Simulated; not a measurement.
# Ni5La, PBE: a self-consistent calculation at fixed positions

Program: an electronic-structure code (development build), plane waves with its own PAW datasets. The cell is a known structure type with other elements put in, then strained and with its atoms displaced. It was generated, and needn't be a real material.

## Input

Lengths are in Å, energies in eV and positions fractional. Keys for the starting density, mixing and convergence are left out.

```yaml
crystal:
  lattice:
    - [2.528358, 4.222547, 0.069376]
    - [-2.532444, 4.224906, 0.047879]
    - [0.01751, 0.055142, 4.022959]
  atoms:
    - { symbol: Ni, position: [0.339149, 0.332192, 0.992442] }
    - { symbol: Ni, position: [0.676935, 0.666523, 0.996195] }
    - { symbol: Ni, position: [0.50816, 0.499083, 0.474071] }
    - { symbol: Ni, position: [0.502995, 0.999808, 0.47679] }
    - { symbol: Ni, position: [0.988266, 0.496121, 0.494421] }
    - { symbol: La, position: [0.987667, 0.018467, 0.002089] }
kpoints:
  mp_grid: { grid: [4, 4, 5], shift: [0.5, 0.0, 0.0] }
magnetization:
  spin_polarized: false
scf:
  occupations: { method: fermi_dirac }
  lower_state_search: "off"
hamiltonian:
  pseudopotentials: { kind: paw }
  xc: pbe
basis:
  ecutwfc: 420
```

## Result

- Free energy: -35450.2760 eV per cell, -5908.3793 eV per atom (its zero depends on the PAW datasets)
- Energy extrapolated to zero smearing: -35450.1432 eV per cell
- Valence electrons: 101
- k-points at the start of the run: 40
- Spin: not polarised

Electrons near each atom are the smooth valence density's integral over a sphere (radii in Å: Ni 1.38, La 1.40). The spheres may overlap, only waves up to 11 Å⁻¹ are summed, and the values aren't ionic charges.

| Atom | Electrons |
|---|---|
| Ni 1 | 17.82 |
| Ni 2 | 17.88 |
| Ni 3 | 17.88 |
| Ni 4 | 17.86 |
| Ni 5 | 17.86 |
| La 6 | 8.35 |

Long-wave Fourier components of the smooth valence density, as its integral over the cell times exp(-iG·r), in electrons:

| h k l | d, Å | Re | Im |
|---|---|---|---|
| 0 1 0 | 4.343 | -24.6 | -1.29 |
| 1 0 0 | 4.339 | -24.3 | 3.53 |
| 1 1 0 | 4.223 | -25.0 | -1.46 |
| 0 0 1 | 4.022 | -8.78 | -4.23 |
| 1 0 1 | 2.982 | 4.48 | 2.21 |
| 0 1 1 | 2.961 | 4.19 | 0.06 |
| 1 1 1 | 2.953 | 3.10 | 1.90 |
| 0 1 -1 | 2.941 | 3.64 | -0.28 |
| 1 0 -1 | 2.918 | 3.44 | -4.09 |
| 1 1 -1 | 2.873 | 3.72 | 2.44 |
| 1 -1 0 | 2.530 | 15.1 | -1.90 |
| 1 2 0 | 2.461 | 14.6 | 0.74 |
| 2 1 0 | 2.459 | 14.8 | -3.61 |
| 0 2 0 | 2.171 | 23.9 | 0.18 |

This state isn't known to be the ground state.
